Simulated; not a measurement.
# O4CaGeIr2, PBEsol with spin-orbit coupling: a self-consistent calculation at fixed positions

Program: an electronic-structure code (development build), plane waves with its own PAW datasets. The cell is a known structure type with other elements put in, at an estimated volume. It was generated, and needn't be a real material.

## Input

Lengths are in Å, energies in eV and positions fractional. Keys for the starting density, mixing and convergence are left out.

```yaml
crystal:
  lattice:
    - [-2.602849, 2.602849, 3.338998]
    - [2.602849, -2.602849, 3.338998]
    - [2.602849, 2.602849, -3.338998]
  atoms:
    - { symbol: O, position: [0.348, 0.348, 0.398] }
    - { symbol: O, position: [0.652, 0.05, 0.0] }
    - { symbol: O, position: [0.95, 0.95, 0.602] }
    - { symbol: O, position: [0.05, 0.652, 0.0] }
    - { symbol: Ca, position: [0.5, 0.5, 0.0] }
    - { symbol: Ge, position: [0.0, 0.0, 0.0] }
    - { symbol: Ir, position: [0.75, 0.25, 0.5], spin: 1, spin_axis: [0.52374, 0.52374, -0.67186] }
    - { symbol: Ir, position: [0.25, 0.75, 0.5], spin: 1, spin_axis: [0.52374, 0.52374, -0.67186] }
kpoints:
  mp_grid: { grid: [5, 5, 5], shift: [0.5, 0.5, 0.5] }
magnetization:
  noncollinear: true
  spin_orbit: true
scf:
  occupations: { method: fermi_dirac }
hamiltonian:
  pseudopotentials: { kind: paw_fr }
  xc: pbesol
basis:
  ecutwfc: 420
```

## Result

- Free energy: -31945.0570 eV per cell, -3993.1321 eV per atom (its zero depends on the PAW datasets)
- Energy extrapolated to zero smearing: -31945.0105 eV per cell
- Valence electrons: 82
- k-points at the start of the run: 65
- Spin: spinor wavefunctions, with every site's spin moment under 0.01 μB

Electrons near each atom are the smooth valence density's integral over a sphere (radii in Å: O 0.95, Ca 1.40, Ge 1.40, Ir 1.40). The spheres may overlap, only waves up to 11 Å⁻¹ are summed, and the values aren't ionic charges.

| Atom | Electrons |
|---|---|
| O 1 | 5.84 |
| O 2 | 5.84 |
| O 3 | 5.84 |
| O 4 | 5.84 |
| Ca 5 | 8.67 |
| Ge 6 | 14.98 |
| Ir 7 | 16.52 |
| Ir 8 | 16.52 |

Long-wave Fourier components of the smooth valence density, as its integral over the cell times exp(-iG·r), in electrons:

| h k l | d, Å | Re | Im |
|---|---|---|---|
| 0 1 0 | 4.106 | 7.75 | 0.00 |
| 0 1 -1 | 4.106 | 7.75 | 0.00 |
| 1 0 0 | 4.106 | 7.75 | 0.00 |
| 1 0 -1 | 4.106 | 7.75 | 0.00 |
| 0 0 1 | 3.681 | -4.73 | 0.00 |
| 1 -1 0 | 3.681 | -4.73 | 0.00 |
| 1 1 -1 | 3.339 | -10.8 | 0.00 |
| 1 -1 1 | 2.603 | 18.3 | 0.00 |
| 1 -1 -1 | 2.603 | 18.3 | 0.00 |
| 0 2 -1 | 2.473 | 28.6 | -13.0 |
| 1 1 0 | 2.473 | 28.6 | 13.0 |
| 1 1 -2 | 2.473 | 28.6 | 13.0 |
| 2 0 -1 | 2.473 | 28.6 | -13.0 |
| 0 1 1 | 2.198 | 1.85 | 6.17 |

This state isn't known to be the ground state.
